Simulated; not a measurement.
# Se4Mo2, PBEsol: a self-consistent calculation at fixed positions

Program: an electronic-structure code (development build), plane waves with its own PAW datasets. The cell is a slab in vacuum. It was generated, and needn't be a real material.

## Input

Lengths are in Å, energies in eV and positions fractional. Keys for the starting density, mixing and convergence are left out.

```yaml
crystal:
  lattice:
    - [3.355993, 0.0, 0.0]
    - [1.743422, 6.941213, 0.0]
    - [0.0, 0.0, 13.706594]
  atoms:
    - { symbol: Se, position: [0.932615, 0.217509, 0.149795] }
    - { symbol: Se, position: [0.419915, 0.136015, 0.366497] }
    - { symbol: Mo, position: [0.499754, 0.99997, 0.065484] }
    - { symbol: Mo, position: [0.069693, 0.894952, 0.262582] }
    - { symbol: Se, position: [0.161126, 0.716476, 0.108997] }
    - { symbol: Se, position: [0.70995, 0.655232, 0.328932] }
kpoints:
  mp_grid: { grid: [6, 3, 1], shift: [0.0, 0.5, 0.0] }
magnetization:
  spin_polarized: false
scf:
  occupations: { method: fermi_dirac }
  lower_state_search: "off"
hamiltonian:
  pseudopotentials: { kind: paw }
  xc: pbesol
basis:
  ecutwfc: 420
```

## Result

- Free energy: -31490.6874 eV per cell, -5248.4479 eV per atom (its zero depends on the PAW datasets)
- Energy extrapolated to zero smearing: -31490.6047 eV per cell
- Valence electrons: 92
- k-points at the start of the run: 10
- Spin: not polarised

Electrons near each atom are the smooth valence density's integral over a sphere (radii in Å: Se 1.40, Mo 1.40). The spheres may overlap, only waves up to 11 Å⁻¹ are summed, and the values aren't ionic charges.

| Atom | Electrons |
|---|---|
| Se 1 | 15.02 |
| Se 2 | 14.75 |
| Mo 3 | 12.47 |
| Mo 4 | 12.52 |
| Se 5 | 15.06 |
| Se 6 | 14.93 |

Long-wave Fourier components of the smooth valence density, as its integral over the cell times exp(-iG·r), in electrons:

| h k l | d, Å | Re | Im |
|---|---|---|---|
| 0 0 1 | 13.707 | 14.7 | -66.9 |
| 0 1 0 | 6.941 | 23.3 | 8.61 |
| 0 0 2 | 6.853 | -15.0 | -8.62 |
| 0 1 1 | 6.192 | 14.2 | -10.9 |
| 0 1 -1 | 6.192 | -0.18 | 18.2 |
| 0 1 2 | 4.877 | 0.81 | -8.94 |
| 0 1 -2 | 4.877 | 0.60 | -0.77 |
| 0 0 3 | 4.569 | 11.1 | -22.4 |
| 0 1 3 | 3.816 | -1.77 | 4.13 |
| 0 1 -3 | 3.816 | 8.16 | 15.5 |
| 0 2 0 | 3.471 | -16.7 | -23.7 |
| 0 0 4 | 3.427 | -29.0 | -22.5 |
| 0 2 1 | 3.364 | -20.3 | 20.5 |
| 0 2 -1 | 3.364 | 12.8 | -9.00 |

This state isn't known to be the ground state.
